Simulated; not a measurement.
# CrF2, LDA with spin-orbit coupling: a self-consistent calculation at fixed positions

Program: an electronic-structure code (development build), plane waves with its own PAW datasets. The cell is a known structure type with other elements put in, then strained and with its atoms displaced. It was generated, and needn't be a real material.

## Input

Lengths are in Å, energies in eV and positions fractional. Keys for the starting density, mixing and convergence are left out.

```yaml
crystal:
  lattice:
    - [0.035796, 2.595733, 2.571494]
    - [2.544375, 0.038039, 2.569251]
    - [2.515195, 2.56431, 0.06722]
  atoms:
    - { symbol: Cr, position: [0.966626, 0.057549, 0.963176], spin: 3, spin_axis: [-0.90298, -0.42899, 0.02422] }
    - { symbol: F, position: [0.222957, 0.21852, 0.332822] }
    - { symbol: F, position: [0.739102, 0.602211, 0.819693] }
kpoints:
  mp_grid: { grid: [6, 6, 6], shift: [0.0, 0.5, 0.0] }
magnetization:
  noncollinear: true
  spin_orbit: true
scf:
  occupations: { method: gaussian, width: 0.077 }
hamiltonian:
  pseudopotentials: { kind: paw_fr }
  xc: lda
basis:
  ecutwfc: 420
```

## Result

- Free energy: -4909.0863 eV per cell, -1636.3621 eV per atom (its zero depends on the PAW datasets)
- Energy extrapolated to zero smearing: -4909.0860 eV per cell
- Valence electrons: 28
- k-points at the start of the run: 216
- Spin: spinor wavefunctions
- Total spin moment of the cell: about (-0.7, -2.8, -2.7) μB

Electrons near each atom are the smooth valence density's integral over a sphere (radii in Å: Cr 1.40, F 0.96). The spheres may overlap, only waves up to 11 Å⁻¹ are summed, and the values aren't ionic charges. The spin moments are the program's own, under a smooth weight round each atom that overlaps its neighbours', so an atom can show some of a neighbour's spin and they needn't add up to the total.

| Atom | Electrons | Spin moment (x, y, z), μB |
|---|---|---|
| Cr 1 | 14.66 | -0.54, -2.34, -2.24 |
| F 2 | 6.76 | -0.08, -0.35, -0.34 |
| F 3 | 6.90 | -0.12, -0.50, -0.48 |

Long-wave Fourier components of the smooth valence density, as its integral over the cell times exp(-iG·r), in electrons:

| h k l | d, Å | Re | Im |
|---|---|---|---|
| 1 1 1 | 2.983 | 13.0 | 1.51 |
| 1 0 0 | 2.927 | 9.58 | 1.98 |
| 0 1 0 | 2.925 | 5.43 | -5.35 |
| 0 0 1 | 2.879 | 8.55 | 2.33 |
| 1 0 1 | 2.560 | -1.67 | 7.15 |
| 1 1 0 | 2.535 | 1.01 | -7.23 |
| 0 1 1 | 2.511 | -0.64 | -1.85 |
| 2 1 1 | 1.827 | 12.2 | 3.86 |
| 1 2 1 | 1.808 | 9.58 | 2.03 |
| 1 1 2 | 1.795 | 11.9 | 0.05 |
| 1 -1 0 | 1.791 | 10.8 | 0.45 |
| 0 1 -1 | 1.778 | 8.22 | 2.29 |
| 1 0 -1 | 1.762 | 11.4 | 3.72 |
| 2 1 2 | 1.556 | 2.25 | 2.70 |

This state isn't known to be the ground state.
